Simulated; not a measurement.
# Si2Y, r2SCAN: a self-consistent calculation at fixed positions

Program: an electronic-structure code (development build), plane waves with its own PAW datasets. The cell is a known structure type with other elements put in, at an estimated volume. It was generated, and needn't be a real material.

## Input

Lengths are in Å, energies in eV and positions fractional. Keys for the starting density, mixing and convergence are left out.

```yaml
crystal:
  lattice:
    - [2.052679, 3.555341, 0.0]
    - [-2.052679, 3.555341, 0.0]
    - [0.0, 0.0, 4.008841]
  atoms:
    - { symbol: Si, position: [0.3333, 0.3334, 0.5] }
    - { symbol: Si, position: [0.6666, 0.6667, 0.5] }
    - { symbol: "Y", position: [0.0, 0.0, 0.0] }
kpoints:
  mp_grid: { grid: [5, 5, 5], shift: [0.0, 0.0, 0.5] }
magnetization:
  spin_polarized: false
scf:
  occupations: { method: fermi_dirac }
  lower_state_search: "off"
hamiltonian:
  pseudopotentials: { kind: paw }
  xc: r2scan
basis:
  ecutwfc: 500
```

## Result

- Free energy: -5139.5937 eV per cell, -1713.1979 eV per atom (its zero depends on the PAW datasets)
- Energy extrapolated to zero smearing: -5139.5726 eV per cell
- Valence electrons: 19
- k-points at the start of the run: 27
- Spin: not polarised

Electrons near each atom are the smooth valence density's integral over a sphere (radii in Å: Si 1.40, Y 1.40). The spheres may overlap, only waves up to 11 Å⁻¹ are summed, and the values aren't ionic charges.

| Atom | Electrons |
|---|---|
| Si 1 | 3.58 |
| Si 2 | 3.58 |
| Y 3 | 8.88 |

Long-wave Fourier components of the smooth valence density, as its integral over the cell times exp(-iG·r), in electrons:

| h k l | d, Å | Re | Im |
|---|---|---|---|
| 0 0 1 | 4.009 | 2.97 | 0.00 |
| 0 1 0 | 3.555 | 4.61 | 0.00 |
| 1 0 0 | 3.555 | 4.61 | 0.00 |
| 1 1 0 | 3.555 | 4.61 | 0.00 |
| 0 1 1 | 2.660 | 5.14 | 0.00 |
| 0 1 -1 | 2.660 | 5.14 | 0.00 |
| 1 0 1 | 2.660 | 5.14 | 0.00 |
| 1 0 -1 | 2.660 | 5.14 | 0.00 |
| 1 1 1 | 2.660 | 5.14 | 0.00 |
| 1 1 -1 | 2.660 | 5.14 | 0.00 |
| 1 -1 0 | 2.053 | 3.11 | 0.00 |
| 1 2 0 | 2.053 | 3.11 | 0.00 |
| 2 1 0 | 2.053 | 3.11 | 0.00 |
| 0 0 2 | 2.004 | 2.81 | 0.00 |

This state isn't known to be the ground state.
